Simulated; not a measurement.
# Tl3Zr, PBE0: a self-consistent calculation at fixed positions

Program: an electronic-structure code (development build), plane waves with its own PAW datasets. The cell is a known structure type with other elements put in, at an estimated volume. It was generated, and needn't be a real material.

## Input

Lengths are in Å, energies in eV and positions fractional. Keys for the starting density, mixing and convergence are left out.

```yaml
crystal:
  lattice:
    - [4.661205, 0.0, 0.0]
    - [0.0, 4.661205, 0.0]
    - [0.0, 0.0, 4.547079]
  atoms:
    - { symbol: Tl, position: [0.0, 0.5, 0.5] }
    - { symbol: Tl, position: [0.5, 0.0, 0.5] }
    - { symbol: Tl, position: [0.5, 0.5, 0.0] }
    - { symbol: Zr, position: [0.0, 0.0, 0.0] }
kpoints:
  mp_grid: { grid: [2, 2, 3], shift: [0, 0, 0] }
magnetization:
  spin_polarized: false
scf:
  occupations: { method: fermi_dirac, width: 0.0323 }
hamiltonian:
  pseudopotentials: { kind: paw }
  xc: pbe0
basis:
  ecutwfc: 420
```

## Result

The hybrid ran on the mesh above. Its free energy and density were then corrected to a 4×4×4 mesh, by adding the change that a PBE run showed between the two meshes.

- Free energy: -38519.2749 eV per cell, -9629.8187 eV per atom (its zero depends on the PAW datasets)
- Valence electrons: 51
- k-points at the start of the run: 6
- Spin: not polarised

Electrons near each atom are the smooth valence density's integral over a sphere (radii in Å: Tl 1.40, Zr 1.40). The spheres may overlap, only waves up to 11 Å⁻¹ are summed, and the values aren't ionic charges.

| Atom | Electrons |
|---|---|
| Tl 1 | 11.37 |
| Tl 2 | 11.37 |
| Tl 3 | 11.36 |
| Zr 4 | 9.77 |

Long-wave Fourier components of the smooth valence density, as its integral over the cell times exp(-iG·r), in electrons:

| h k l | d, Å | Re | Im |
|---|---|---|---|
| 0 1 0 | 4.661 | -1.22 | 0.00 |
| 1 0 0 | 4.661 | -1.22 | 0.00 |
| 0 0 1 | 4.547 | -1.19 | 0.00 |
| 1 1 0 | 3.296 | -1.26 | 0.00 |
| 1 -1 0 | 3.296 | -1.26 | 0.00 |
| 0 1 1 | 3.255 | -1.23 | 0.00 |
| 0 1 -1 | 3.255 | -1.23 | 0.00 |
| 1 0 1 | 3.255 | -1.23 | 0.00 |
| 1 0 -1 | 3.255 | -1.23 | 0.00 |
| 1 1 1 | 2.669 | 23.0 | 0.00 |
| 1 1 -1 | 2.669 | 23.0 | 0.00 |
| 1 -1 1 | 2.669 | 23.0 | 0.00 |
| 1 -1 -1 | 2.669 | 23.0 | 0.00 |
| 0 2 0 | 2.331 | 18.9 | 0.00 |

This state isn't known to be the ground state.
